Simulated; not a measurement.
# SnNbIr, r2SCAN: a self-consistent calculation at fixed positions

Program: an electronic-structure code (development build), plane waves with its own PAW datasets. The cell is a known structure type with other elements put in, then strained and with its atoms displaced. It was generated, and needn't be a real material.

## Input

Lengths are in Å, energies in eV and positions fractional. Keys for the starting density, mixing and convergence are left out.

```yaml
crystal:
  lattice:
    - [-0.034031, 3.123585, 2.980997]
    - [3.052157, -0.018947, 2.965912]
    - [3.055336, 3.11168, -0.022126]
  atoms:
    - { symbol: Sn, position: [0.246072, 0.242445, 0.26629] }
    - { symbol: Nb, position: [0.97711, 0.985146, 0.032909] }
    - { symbol: Ir, position: [0.505347, 0.514465, 0.466179] }
kpoints:
  mp_grid: { grid: [5, 5, 5], shift: [0.5, 0.0, 0.0] }
magnetization:
  spin_polarized: false
scf:
  occupations: { method: cold, width: 0.0261 }
  lower_state_search: "off"
hamiltonian:
  pseudopotentials: { kind: paw }
  xc: r2scan
basis:
  ecutwfc: 500
```

## Result

- Free energy: -22549.4423 eV per cell, -7516.4808 eV per atom (its zero depends on the PAW datasets)
- Energy extrapolated to zero smearing: -22549.4421 eV per cell
- Valence electrons: 44
- k-points at the start of the run: 63
- Spin: not polarised

Electrons near each atom are the smooth valence density's integral over a sphere (radii in Å: Sn 1.40, Nb 1.40, Ir 1.40). The spheres may overlap, only waves up to 11 Å⁻¹ are summed, and the values aren't ionic charges.

| Atom | Electrons |
|---|---|
| Sn 1 | 12.95 |
| Nb 2 | 11.35 |
| Ir 3 | 16.11 |

Long-wave Fourier components of the smooth valence density, as the integral over the cell of the density times exp(-iG·r), in electrons:

| h k l | d, Å | Re | Im |
|---|---|---|---|
| 1 0 0 | 3.556 | -3.48 | -7.73 |
| 0 0 1 | 3.538 | -4.45 | -13.3 |
| 0 1 0 | 3.532 | -3.17 | -7.42 |
| 1 1 1 | 3.503 | -3.26 | 8.41 |
| 1 0 1 | 3.127 | 8.78 | 2.07 |
| 0 1 1 | 3.071 | 8.62 | 0.91 |
| 1 1 0 | 2.984 | 8.19 | -0.24 |
| 1 -1 0 | 2.202 | 17.0 | 0.47 |
| 1 1 2 | 2.180 | 16.4 | 0.42 |
| 0 1 -1 | 2.162 | 16.0 | 0.18 |
| 2 1 1 | 2.156 | 16.4 | 1.06 |
| 1 0 -1 | 2.153 | 15.9 | 0.60 |
| 1 2 1 | 2.127 | 16.1 | 0.59 |
| 2 0 1 | 1.880 | -1.41 | 4.28 |

This state isn't known to be the ground state.
